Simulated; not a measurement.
# Cd2Pd6O8, PBEsol: a self-consistent calculation at fixed positions

Program: an electronic-structure code (development build), plane waves with its own PAW datasets. The cell is strained, with displaced atoms. It was generated, and needn't be a real material.

## Input

Lengths are in Å, energies in eV and positions fractional. Keys for the starting density, mixing and convergence are left out.

```yaml
crystal:
  lattice:
    - [5.841351, 0.056633, -0.022965]
    - [0.056633, 5.840844, -0.025532]
    - [-0.022965, -0.025532, 5.923853]
  atoms:
    - { symbol: Cd, position: [0.003573, 0.994085, 0.018522] }
    - { symbol: Cd, position: [0.519486, 0.513711, 0.507775] }
    - { symbol: Pd, position: [0.246186, 0.002026, 0.51367] }
    - { symbol: Pd, position: [0.508914, 0.738843, 0.995138] }
    - { symbol: Pd, position: [0.77226, 0.004363, 0.499909] }
    - { symbol: Pd, position: [0.504339, 0.228867, 0.001049] }
    - { symbol: Pd, position: [0.00336, 0.490442, 0.740977] }
    - { symbol: Pd, position: [0.008634, 0.485892, 0.248003] }
    - { symbol: O, position: [0.233308, 0.259666, 0.270243] }
    - { symbol: O, position: [0.238652, 0.753392, 0.740858] }
    - { symbol: O, position: [0.740831, 0.754419, 0.265741] }
    - { symbol: O, position: [0.741105, 0.239238, 0.749539] }
    - { symbol: O, position: [0.735399, 0.735173, 0.759643] }
    - { symbol: O, position: [0.7394, 0.263242, 0.252095] }
    - { symbol: O, position: [0.249299, 0.253948, 0.760228] }
    - { symbol: O, position: [0.259337, 0.753282, 0.256567] }
kpoints:
  mp_grid: { grid: [3, 3, 3], shift: [0.5, 0.5, 0.0] }
magnetization:
  spin_polarized: false
scf:
  occupations: { method: fermi_dirac }
  lower_state_search: "off"
hamiltonian:
  pseudopotentials: { kind: paw }
  xc: pbesol
basis:
  ecutwfc: 420
```

## Result

- Free energy: -62282.9400 eV per cell, -3892.6838 eV per atom (its zero depends on the PAW datasets)
- Energy extrapolated to zero smearing: -62282.8726 eV per cell
- Valence electrons: 196
- k-points at the start of the run: 14
- Spin: not polarised

Electrons near each atom are the smooth valence density's integral over a sphere (radii in Å: Cd 1.40, Pd 1.40, O 0.95). The spheres may overlap, only waves up to 11 Å⁻¹ are summed, and the values aren't ionic charges.

| Atom | Electrons |
|---|---|
| Cd 1 | 18.46 |
| Cd 2 | 18.55 |
| Pd 3 | 17.47 |
| Pd 4 | 17.45 |
| Pd 5 | 17.42 |
| Pd 6 | 17.39 |
| Pd 7 | 17.43 |
| Pd 8 | 17.58 |
| O 9 | 5.63 |
| O 10 | 5.57 |
| O 11 | 5.57 |
| O 12 | 5.58 |
| O 13 | 5.60 |
| O 14 | 5.58 |
| O 15 | 5.60 |
| O 16 | 5.54 |

Long-wave Fourier components of the smooth valence density, as its integral over the cell times exp(-iG·r), in electrons:

| h k l | d, Å | Re | Im |
|---|---|---|---|
| 0 0 1 | 5.924 | -1.96 | 0.56 |
| 1 0 0 | 5.840 | 1.85 | 1.74 |
| 0 1 0 | 5.840 | 0.43 | -0.66 |
| 0 1 -1 | 4.177 | 5.79 | 0.74 |
| 1 0 -1 | 4.175 | -0.23 | 2.37 |
| 1 1 0 | 4.170 | 4.55 | -5.18 |
| 1 0 1 | 4.143 | 1.02 | -3.38 |
| 0 1 1 | 4.141 | 4.13 | -1.55 |
| 1 -1 0 | 4.090 | 5.37 | 2.02 |
| 1 1 -1 | 3.429 | -3.66 | 4.25 |
| 1 1 1 | 3.391 | -1.77 | 2.33 |
| 1 -1 1 | 3.367 | 0.40 | -1.25 |
| 1 -1 -1 | 3.365 | -4.01 | 0.45 |
| 0 0 2 | 2.962 | 14.9 | -4.34 |

This state isn't known to be the ground state.
